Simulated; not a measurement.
# Pr2Pd2K2O6, PBE: a self-consistent calculation at fixed positions

Program: an electronic-structure code (development build), plane waves with its own PAW datasets. The cell is a known structure type with other elements put in, then strained and with its atoms displaced. It was generated, and needn't be a real material.

## Input

Lengths are in Å, energies in eV and positions fractional. Keys for the starting density, mixing and convergence are left out.

```yaml
crystal:
  lattice:
    - [-0.02746, 4.004091, -0.033034]
    - [6.698112, -2.047839, 0.120839]
    - [1.785483, 0.046704, -7.36188]
  atoms:
    - { symbol: Pr, position: [0.660665, 0.304438, 0.921029] }
    - { symbol: Pr, position: [0.350873, 0.701968, 0.080769] }
    - { symbol: Pd, position: [0.005405, 0.014265, 0.219604] }
    - { symbol: Pd, position: [0.992745, 0.989543, 0.780353] }
    - { symbol: K, position: [0.366047, 0.7134, 0.561804] }
    - { symbol: K, position: [0.657267, 0.295263, 0.432771] }
    - { symbol: O, position: [0.829747, 0.66297, 0.869697] }
    - { symbol: O, position: [0.166177, 0.342245, 0.130955] }
    - { symbol: O, position: [0.485172, 0.998158, 0.798423] }
    - { symbol: O, position: [0.505337, 0.014264, 0.195353] }
    - { symbol: O, position: [0.163791, 0.307039, 0.720303] }
    - { symbol: O, position: [0.847373, 0.690531, 0.276396] }
kpoints:
  mp_grid: { grid: [5, 3, 3], shift: [0.5, 0.0, 0.0] }
magnetization:
  spin_polarized: false
scf:
  occupations: { method: fermi_dirac }
  lower_state_search: "off"
hamiltonian:
  pseudopotentials: { kind: paw }
  xc: pbe
basis:
  ecutwfc: 420
```

## Result

- Free energy: -34302.4649 eV per cell, -2858.5387 eV per atom (its zero depends on the PAW datasets)
- Energy extrapolated to zero smearing: -34302.0100 eV per cell
- Valence electrons: 116
- k-points at the start of the run: 23
- Spin: not polarised

Electrons near each atom are the smooth valence density's integral over a sphere (radii in Å: Pr 1.40, Pd 1.40, K 1.40, O 0.95). The spheres may overlap, only waves up to 11 Å⁻¹ are summed, and the values aren't ionic charges.

| Atom | Electrons |
|---|---|
| Pr 1 | 10.38 |
| Pr 2 | 10.38 |
| Pd 3 | 17.52 |
| Pd 4 | 17.56 |
| K 5 | 7.86 |
| K 6 | 7.87 |
| O 7 | 5.59 |
| O 8 | 5.59 |
| O 9 | 5.68 |
| O 10 | 5.68 |
| O 11 | 5.58 |
| O 12 | 5.58 |

Long-wave Fourier components of the smooth valence density, as its integral over the cell times exp(-iG·r), in electrons:

| h k l | d, Å | Re | Im |
|---|---|---|---|
| 0 0 1 | 7.388 | 20.5 | -0.33 |
| 0 1 0 | 6.520 | 23.0 | -0.54 |
| 0 1 1 | 5.532 | 7.88 | 0.24 |
| 0 1 -1 | 4.428 | 0.81 | -0.50 |
| 1 -1 0 | 3.845 | 11.4 | 0.16 |
| 1 0 0 | 3.809 | 11.8 | 0.59 |
| 0 0 2 | 3.694 | -26.8 | -0.33 |
| 0 1 2 | 3.570 | -25.9 | 0.22 |
| 1 0 1 | 3.501 | 3.53 | -0.38 |
| 1 -1 -1 | 3.483 | 2.02 | -1.04 |
| 1 -1 1 | 3.344 | 4.16 | 0.34 |
| 1 0 -1 | 3.281 | 3.98 | 0.34 |
| 0 2 1 | 3.260 | -0.10 | -0.24 |
| 0 2 0 | 3.260 | 3.17 | -0.36 |

This state isn't known to be the ground state.
